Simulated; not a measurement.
# TmF3Rb, PBE +U: a self-consistent calculation at fixed positions

Program: an electronic-structure code (development build), plane waves with its own PAW datasets. The cell is a known structure type with other elements put in, at an estimated volume. It was generated, and needn't be a real material.

## Input

Lengths are in Å, energies in eV and positions fractional. Keys for the starting density, mixing and convergence are left out.

```yaml
crystal:
  lattice:
    - [4.61706925, 0.0, 0.0]
    - [0.0, 4.61706925, 0.0]
    - [0.0, 0.0, 4.61706925]
  atoms:
    - { symbol: Tm, position: [0.0, 0.0, 0.0], spin: 1.0 }
    - { symbol: F, position: [0.5, 0.0, 0.0] }
    - { symbol: F, position: [0.0, 0.5, 0.0] }
    - { symbol: F, position: [0.0, 0.0, 0.5] }
    - { symbol: Rb, position: [0.5, 0.5, 0.5] }
kpoints:
  mp_grid: { grid: [4, 4, 4], shift: [0.0, 0.0, 0.0] }
magnetization:
  spin_polarized: true
scf:
  occupations: { method: fermi_dirac, width: 0.0658 }
hamiltonian:
  pseudopotentials: { kind: paw }
  xc: pbe
  hubbard:
    projectors: all-electron-ortho-atomic
    sites: [{ species: Tm, l: f, u_eff: 4.19 }]
basis:
  ecutwfc: 420
```

## Result

- Free energy: -18611.8420 eV per cell, -3722.3684 eV per atom (its zero depends on the PAW datasets)
- Energy extrapolated to zero smearing: -18611.8365 eV per cell
- Valence electrons: 53
- k-points at the start of the run: 36 (the crystal's symmetry wasn't imposed)
- Spin: collinear
- Total spin moment of the cell: about 1.0 μB

Electrons near each atom are the smooth valence density's integral over a sphere (radii in Å: Tm 1.40, F 0.96, Rb 1.40). The spheres may overlap, only waves up to 11 Å⁻¹ are summed, and the values aren't ionic charges. The spin moments are the program's own, from other spheres that don't overlap.

| Atom | Electrons | Spin moment, μB |
|---|---|---|
| Tm 1 | 21.05 | 1.02 |
| F 2 | 6.71 | 0.00 |
| F 3 | 6.71 | 0.00 |
| F 4 | 6.71 | 0.00 |
| Rb 5 | 7.37 | 0.00 |

Eigenvalues of the Hubbard occupation matrices (spin up; spin down):

- Tm 1 4f: 1.00 1.00 1.00 1.00 1.00 1.00 1.00; 0.00 0.98 0.98 0.99 1.00 1.00 1.00

Long-wave Fourier components of the smooth valence density, as its integral over the cell times exp(-iG·r), in electrons:

| h k l | d, Å | Re | Im |
|---|---|---|---|
| 0 0 1 | 4.617 | 19.4 | 0.00 |
| 0 1 0 | 4.617 | 19.4 | 0.00 |
| 1 0 0 | 4.617 | 19.4 | 0.00 |
| 0 1 1 | 3.265 | 15.5 | 0.00 |
| 0 1 -1 | 3.265 | 15.5 | 0.00 |
| 1 0 1 | 3.265 | 15.5 | 0.00 |
| 1 0 -1 | 3.265 | 15.5 | 0.00 |
| 1 1 0 | 3.265 | 15.5 | 0.00 |
| 1 -1 0 | 3.265 | 15.5 | 0.00 |
| 1 1 1 | 2.666 | -4.12 | 0.00 |
| 1 1 -1 | 2.666 | -4.11 | 0.00 |
| 1 -1 1 | 2.666 | -4.11 | 0.00 |
| 1 -1 -1 | 2.666 | -4.11 | 0.00 |
| 0 0 2 | 2.308 | 30.0 | 0.00 |

This state isn't known to be the ground state. An open f shell has many self-consistent states, and a run often ends in a higher one.
